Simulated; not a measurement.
# V2O4, PBE +U: a self-consistent calculation at fixed positions

Program: an electronic-structure code (development build), plane waves with its own PAW datasets. The cell is a known structure type with other elements put in, at an estimated volume. It was generated, and needn't be a real material.

## Input

Lengths are in Å, energies in eV and positions fractional. Keys for the starting density, mixing and convergence are left out.

```yaml
crystal:
  lattice:
    - [4.63136792, 0.0, 0.0]
    - [0.0, 4.63136792, 0.0]
    - [0.0, 0.0, 3.04443747]
  atoms:
    - { symbol: V, position: [0.0, 0.0, 0.0], spin: 1.0 }
    - { symbol: V, position: [0.5, 0.5, 0.5], spin: 1.0 }
    - { symbol: O, position: [0.304, 0.304, 0.0] }
    - { symbol: O, position: [0.696, 0.696, 0.0] }
    - { symbol: O, position: [0.804, 0.196, 0.5] }
    - { symbol: O, position: [0.196, 0.804, 0.5] }
kpoints:
  mp_grid: { grid: [4, 4, 6], shift: [0.5, 0.5, 0.5] }
magnetization:
  spin_polarized: true
scf:
  occupations: { method: gaussian, width: 0.0753 }
hamiltonian:
  pseudopotentials: { kind: paw }
  xc: pbe
  hubbard:
    projectors: all-electron-ortho-atomic
    sites: [{ species: V, l: d, u_eff: 1.67 }]
basis:
  ecutwfc: 420
```

## Result

- Free energy: -8095.2491 eV per cell, -1349.2082 eV per atom (its zero depends on the PAW datasets)
- Energy extrapolated to zero smearing: -8095.2490 eV per cell
- Valence electrons: 50
- k-points at the start of the run: 9
- Spin: collinear
- Total spin moment of the cell: about 2.0 μB

Electrons near each atom are the smooth valence density's integral over a sphere (radii in Å: V 1.40, O 0.95). The spheres may overlap, only waves up to 11 Å⁻¹ are summed, and the values aren't ionic charges. The spin moments are the program's own, from other spheres that don't overlap.

| Atom | Electrons | Spin moment, μB |
|---|---|---|
| V 1 | 12.74 | 0.91 |
| V 2 | 12.74 | 0.91 |
| O 3 | 5.69 | -0.06 |
| O 4 | 5.69 | -0.06 |
| O 5 | 5.69 | -0.06 |
| O 6 | 5.69 | -0.06 |

Long-wave Fourier components of the smooth valence density, as its integral over the cell times exp(-iG·r), in electrons:

| h k l | d, Å | Re | Im |
|---|---|---|---|
| 1 1 0 | 3.275 | 19.3 | 0.00 |
| 1 -1 0 | 3.275 | 19.3 | 0.00 |
| 0 1 1 | 2.544 | 9.04 | 0.00 |
| 0 1 -1 | 2.544 | 9.04 | 0.00 |
| 1 0 1 | 2.544 | 9.04 | 0.00 |
| 1 0 -1 | 2.544 | 9.04 | 0.00 |
| 0 2 0 | 2.316 | 2.06 | 0.00 |
| 2 0 0 | 2.316 | 2.06 | 0.00 |
| 1 1 1 | 2.230 | -12.2 | 0.00 |
| 1 1 -1 | 2.230 | -12.2 | 0.00 |
| 1 -1 1 | 2.230 | 12.2 | 0.00 |
| 1 -1 -1 | 2.230 | 12.2 | 0.00 |
| 1 2 0 | 2.071 | 7.64 | 0.00 |
| 1 -2 0 | 2.071 | -7.64 | 0.00 |

This state isn't known to be the ground state.
